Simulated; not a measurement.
# Yb4Rh4Nb4, PBE: a self-consistent calculation at fixed positions

Program: an electronic-structure code (development build), plane waves with its own PAW datasets. The cell is a known structure type with other elements put in, then strained and with its atoms displaced. It was generated, and needn't be a real material.

## Input

Lengths are in Å, energies in eV and positions fractional. Keys for the starting density, mixing and convergence are left out.

```yaml
crystal:
  lattice:
    - [7.1289, -0.187286, -0.252556]
    - [-0.114294, 4.260906, 0.071409]
    - [-0.294841, 0.136605, 7.995186]
  atoms:
    - { symbol: Yb, position: [0.024733, 0.250984, 0.683013] }
    - { symbol: Yb, position: [0.465221, 0.742219, 0.196409] }
    - { symbol: Yb, position: [0.540325, 0.24475, 0.821413] }
    - { symbol: Yb, position: [0.964956, 0.749342, 0.329784] }
    - { symbol: Rh, position: [0.258766, 0.228602, 0.344542] }
    - { symbol: Rh, position: [0.231187, 0.740685, 0.864409] }
    - { symbol: Rh, position: [0.761049, 0.2375, 0.117914] }
    - { symbol: Rh, position: [0.73228, 0.723408, 0.635736] }
    - { symbol: Nb, position: [0.159371, 0.277668, 0.055926] }
    - { symbol: Nb, position: [0.360163, 0.763352, 0.575498] }
    - { symbol: Nb, position: [0.656808, 0.263408, 0.442173] }
    - { symbol: Nb, position: [0.878122, 0.747045, 0.936693] }
kpoints:
  mp_grid: { grid: [3, 4, 3], shift: [0.5, 0.0, 0.5] }
magnetization:
  spin_polarized: false
scf:
  occupations: { method: fermi_dirac }
  lower_state_search: "off"
hamiltonian:
  pseudopotentials: { kind: paw }
  xc: pbe
basis:
  ecutwfc: 420
```

## Result

- Free energy: -99003.0093 eV per cell, -8250.2508 eV per atom (its zero depends on the PAW datasets)
- Energy extrapolated to zero smearing: -99002.6647 eV per cell
- Valence electrons: 216
- k-points at the start of the run: 19
- Spin: not polarised

Electrons near each atom are the smooth valence density's integral over a sphere (radii in Å: Yb 1.40, Rh 1.40, Nb 1.40). The spheres may overlap, only waves up to 11 Å⁻¹ are summed, and the values aren't ionic charges.

| Atom | Electrons |
|---|---|
| Yb 1 | 22.17 |
| Yb 2 | 22.15 |
| Yb 3 | 22.17 |
| Yb 4 | 22.12 |
| Rh 5 | 16.46 |
| Rh 6 | 16.52 |
| Rh 7 | 16.34 |
| Rh 8 | 16.50 |
| Nb 9 | 11.52 |
| Nb 10 | 11.33 |
| Nb 11 | 11.35 |
| Nb 12 | 11.41 |

Long-wave Fourier components of the smooth valence density, as its integral over the cell times exp(-iG·r), in electrons:

| h k l | d, Å | Re | Im |
|---|---|---|---|
| 0 0 1 | 7.977 | 0.47 | 1.57 |
| 1 0 0 | 7.108 | 1.54 | 1.19 |
| 1 0 -1 | 5.504 | -3.35 | -4.92 |
| 1 0 1 | 5.129 | -10.3 | -0.78 |
| 0 1 0 | 4.255 | -2.46 | 0.03 |
| 0 0 2 | 3.988 | -32.1 | 3.23 |
| 0 1 1 | 3.804 | 15.8 | -6.95 |
| 1 -1 0 | 3.736 | -3.32 | -2.16 |
| 0 1 -1 | 3.707 | -17.4 | -3.21 |
| 1 0 -2 | 3.588 | -13.6 | 3.00 |
| 1 1 0 | 3.571 | 1.82 | -1.25 |
| 2 0 0 | 3.554 | 10.1 | -0.26 |
| 1 -1 -1 | 3.470 | -16.6 | 7.40 |
| 1 0 2 | 3.377 | 22.3 | 8.14 |

This state isn't known to be the ground state.
